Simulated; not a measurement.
# Rh3Pb3, a composed functional: a self-consistent calculation at fixed positions

Program: an electronic-structure code (development build), plane waves with its own PAW datasets. The cell matches entry 1537877 of the Crystallography Open Database, at 1.040 times its volume per atom.

## Input

Lengths are in Å, energies in eV and positions fractional. Keys for the starting density, mixing and convergence are left out.

```yaml
crystal:
  lattice:
    - [2.87656, 4.982346, 0.0]
    - [-2.87656, 4.982346, 0.0]
    - [0.0, 0.0, 4.486583]
  atoms:
    - { symbol: Rh, position: [0.5, 0.5, 0.0] }
    - { symbol: Rh, position: [0.5, 0.0, 0.0] }
    - { symbol: Rh, position: [0.0, 0.5, 0.0] }
    - { symbol: Pb, position: [0.3333, 0.3334, 0.5] }
    - { symbol: Pb, position: [0.6666, 0.6667, 0.5] }
    - { symbol: Pb, position: [0.0, 0.0, 0.0] }
kpoints:
  mp_grid: { grid: [4, 4, 4], shift: [0.0, 0.0, 0.5] }
magnetization:
  spin_polarized: false
scf:
  occupations: { method: fermi_dirac }
  lower_state_search: "off"
hamiltonian:
  pseudopotentials: { kind: paw }
  xc: { exchange: { rpw86: 0.23, b88: 0.77 }, correlation: pbesol }
basis:
  ecutwfc: 420
```

## Result

- Free energy: -55231.5246 eV per cell, -9205.2541 eV per atom (its zero depends on the PAW datasets)
- Energy extrapolated to zero smearing: -55231.4724 eV per cell
- Valence electrons: 93
- k-points at the start of the run: 14
- Spin: not polarised

Electrons near each atom are the smooth valence density's integral over a sphere (radii in Å: Rh 1.40, Pb 1.40). The spheres may overlap, only waves up to 11 Å⁻¹ are summed, and the values aren't ionic charges.

| Atom | Electrons |
|---|---|
| Rh 1 | 16.29 |
| Rh 2 | 16.29 |
| Rh 3 | 16.29 |
| Pb 4 | 12.17 |
| Pb 5 | 12.17 |
| Pb 6 | 12.03 |

Long-wave Fourier components of the smooth valence density, as its integral over the cell times exp(-iG·r), in electrons:

| h k l | d, Å | Re | Im |
|---|---|---|---|
| 0 1 0 | 4.982 | -14.3 | 0.00 |
| 1 0 0 | 4.982 | -14.3 | 0.00 |
| 1 1 0 | 4.982 | -14.3 | 0.00 |
| 0 0 1 | 4.487 | 31.0 | 0.00 |
| 0 1 1 | 3.334 | 4.96 | 0.00 |
| 0 1 -1 | 3.334 | 4.96 | 0.00 |
| 1 0 1 | 3.334 | 4.96 | 0.00 |
| 1 0 -1 | 3.334 | 4.96 | 0.00 |
| 1 1 1 | 3.334 | 4.95 | 0.00 |
| 1 1 -1 | 3.334 | 4.95 | 0.00 |
| 1 -1 0 | 2.877 | 10.9 | 0.01 |
| 1 2 0 | 2.877 | 10.9 | 0.00 |
| 2 1 0 | 2.877 | 10.9 | 0.00 |
| 0 2 0 | 2.491 | 26.8 | 0.00 |

This state isn't known to be the ground state.
